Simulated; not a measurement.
# In8Pt2Pr2, PBE +U: a self-consistent calculation at fixed positions

Program: an electronic-structure code (development build), plane waves with its own PAW datasets. The cell is a known structure type with other elements put in, at an estimated volume. It was generated, and needn't be a real material.

## Input

Lengths are in Å, energies in eV and positions fractional. Keys for the starting density, mixing and convergence are left out.

```yaml
crystal:
  lattice:
    - [4.529066, 0.0, 0.0]
    - [2.264533, -8.431501, 0.0]
    - [0.0, 0.0, -7.658146]
  atoms:
    - { symbol: In, position: [0.5, 0.0, 0.0] }
    - { symbol: In, position: [0.5, 0.0, 0.5] }
    - { symbol: Pt, position: [0.77375, 0.4525, 0.75] }
    - { symbol: Pt, position: [0.22625, 0.5475, 0.25] }
    - { symbol: In, position: [0.31762, 0.36476, 0.95174] }
    - { symbol: In, position: [0.68238, 0.63524, 0.45174] }
    - { symbol: In, position: [0.68238, 0.63524, 0.04826] }
    - { symbol: In, position: [0.31762, 0.36476, 0.54826] }
    - { symbol: Pr, position: [0.12919, 0.74162, 0.75] }
    - { symbol: Pr, position: [0.87081, 0.25838, 0.25] }
    - { symbol: In, position: [0.93584, 0.12832, 0.75] }
    - { symbol: In, position: [0.06416, 0.87168, 0.25] }
kpoints:
  mp_grid: { grid: [4, 2, 3], shift: [0.0, 0.5, 0.5] }
magnetization:
  spin_polarized: false
scf:
  occupations: { method: fermi_dirac }
hamiltonian:
  pseudopotentials: { kind: paw }
  xc: pbe
  hubbard:
    projectors: all-electron-ortho-atomic
    sites: [{ species: Pr, l: f, u_eff: 4.66 }]
basis:
  ecutwfc: 420
```

## Result

- Free energy: -83699.8612 eV per cell, -6974.9884 eV per atom (its zero depends on the PAW datasets)
- Energy extrapolated to zero smearing: -83699.8099 eV per cell
- Valence electrons: 166
- k-points at the start of the run: 8
- Spin: not polarised

Electrons near each atom are the smooth valence density's integral over a sphere (radii in Å: In 1.40, Pt 1.40, Pr 1.40). The spheres may overlap, only waves up to 11 Å⁻¹ are summed, and the values aren't ionic charges.

| Atom | Electrons |
|---|---|
| In 1 | 11.42 |
| In 2 | 11.42 |
| Pt 3 | 17.03 |
| Pt 4 | 17.03 |
| In 5 | 11.54 |
| In 6 | 11.54 |
| In 7 | 11.54 |
| In 8 | 11.54 |
| Pr 9 | 10.31 |
| Pr 10 | 10.31 |
| In 11 | 11.48 |
| In 12 | 11.48 |

Eigenvalues of the Hubbard occupation matrices (for one spin):

- Pr 9 4f: 0.01 0.01 0.01 0.01 0.01 0.02 0.99
- Pr 10 4f: 0.01 0.01 0.01 0.01 0.01 0.02 0.99

Long-wave Fourier components of the smooth valence density, as its integral over the cell times exp(-iG·r), in electrons:

| h k l | d, Å | Re | Im |
|---|---|---|---|
| 0 1 0 | 8.431 | -24.5 | 0.00 |
| 0 1 1 | 5.669 | 14.9 | 0.00 |
| 0 1 -1 | 5.669 | -14.9 | 0.00 |
| 1 0 0 | 4.374 | -2.13 | 0.00 |
| 1 1 0 | 4.374 | -2.13 | 0.00 |
| 0 2 0 | 4.216 | 20.5 | 0.00 |
| 0 0 2 | 3.829 | -11.3 | 0.00 |
| 1 0 1 | 3.798 | -12.5 | 0.00 |
| 1 0 -1 | 3.798 | 12.5 | 0.00 |
| 1 1 1 | 3.798 | 12.5 | 0.00 |
| 1 1 -1 | 3.798 | -12.5 | 0.00 |
| 0 2 1 | 3.693 | -5.65 | 0.00 |
| 0 2 -1 | 3.693 | 5.65 | 0.00 |
| 1 2 0 | 3.527 | 0.88 | 0.00 |

This state isn't known to be the ground state.
